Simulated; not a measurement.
# PdOBa2, r2SCAN: a self-consistent calculation at fixed positions

Program: an electronic-structure code (development build), plane waves with its own PAW datasets. The system is an isolated atom, molecule or cluster in a periodic box.

## Input

Lengths are in Å, energies in eV and positions fractional. Keys for the starting density, mixing and convergence are left out.

```yaml
crystal:
  lattice:
    - [12.486909, 0.0, 0.0]
    - [0.0, 12.486909, 0.0]
    - [0.0, 0.0, 12.486909]
  atoms:
    - { symbol: Pd, position: [0.5, 0.5, 0.5], spin: 1 }
    - { symbol: O, position: [0.666322459, 0.5, 0.5] }
    - { symbol: Ba, position: [0.666322459, 0.666322459, 0.652139154] }
    - { symbol: Ba, position: [0.666322459, 0.666322459, 0.347860846] }
kpoints:
  mp_grid: { grid: [1, 1, 1], shift: [0.0, 0.0, 0.0] }
magnetization:
  spin_polarized: true
scf:
  occupations: { method: methfessel_paxton, width: 0.0116 }
hamiltonian:
  pseudopotentials: { kind: paw }
  xc: r2scan
basis:
  ecutwfc: 500
```

## Result

- Free energy: -19479.1331 eV per cell, -4869.7833 eV per atom (its zero depends on the PAW datasets)
- Energy extrapolated to zero smearing: -19479.1331 eV per cell
- Valence electrons: 44
- k-points at the start of the run: 1
- Spin: collinear
- Total spin moment of the cell: about 0.0 μB

Electrons near each atom are the smooth valence density's integral over a sphere (radii in Å: Pd 1.40, O 0.95, Ba 1.40). The spheres may overlap, only waves up to 11 Å⁻¹ are summed, and the values aren't ionic charges. The spin moments are the program's own, from other spheres that don't overlap.

| Atom | Electrons | Spin moment, μB |
|---|---|---|
| Pd 1 | 17.11 | 0.04 |
| O 2 | 5.47 | 0.02 |
| Ba 3 | 7.30 | 0.00 |
| Ba 4 | 7.30 | 0.00 |

Long-wave Fourier components of the smooth valence density, as its integral over the cell times exp(-iG·r), in electrons:

| h k l | d, Å | Re | Im |
|---|---|---|---|
| 0 0 1 | 12.487 | -34.5 | 0.00 |
| 0 1 0 | 12.487 | -32.9 | 15.5 |
| 1 0 0 | 12.487 | -29.9 | 21.0 |
| 0 1 1 | 8.830 | 28.1 | -8.49 |
| 0 1 -1 | 8.830 | 28.1 | -8.49 |
| 1 0 1 | 8.830 | 25.2 | -13.8 |
| 1 0 -1 | 8.830 | 25.2 | -13.8 |
| 1 1 0 | 8.830 | 12.1 | -19.8 |
| 1 -1 0 | 8.830 | 36.9 | -5.28 |
| 1 1 1 | 7.209 | -15.2 | 13.1 |
| 1 1 -1 | 7.209 | -15.2 | 13.1 |
| 1 -1 1 | 7.209 | -28.8 | 5.16 |
| 1 -1 -1 | 7.209 | -28.8 | 5.16 |
| 0 0 2 | 6.244 | 18.0 | 0.00 |

This state isn't known to be the ground state.
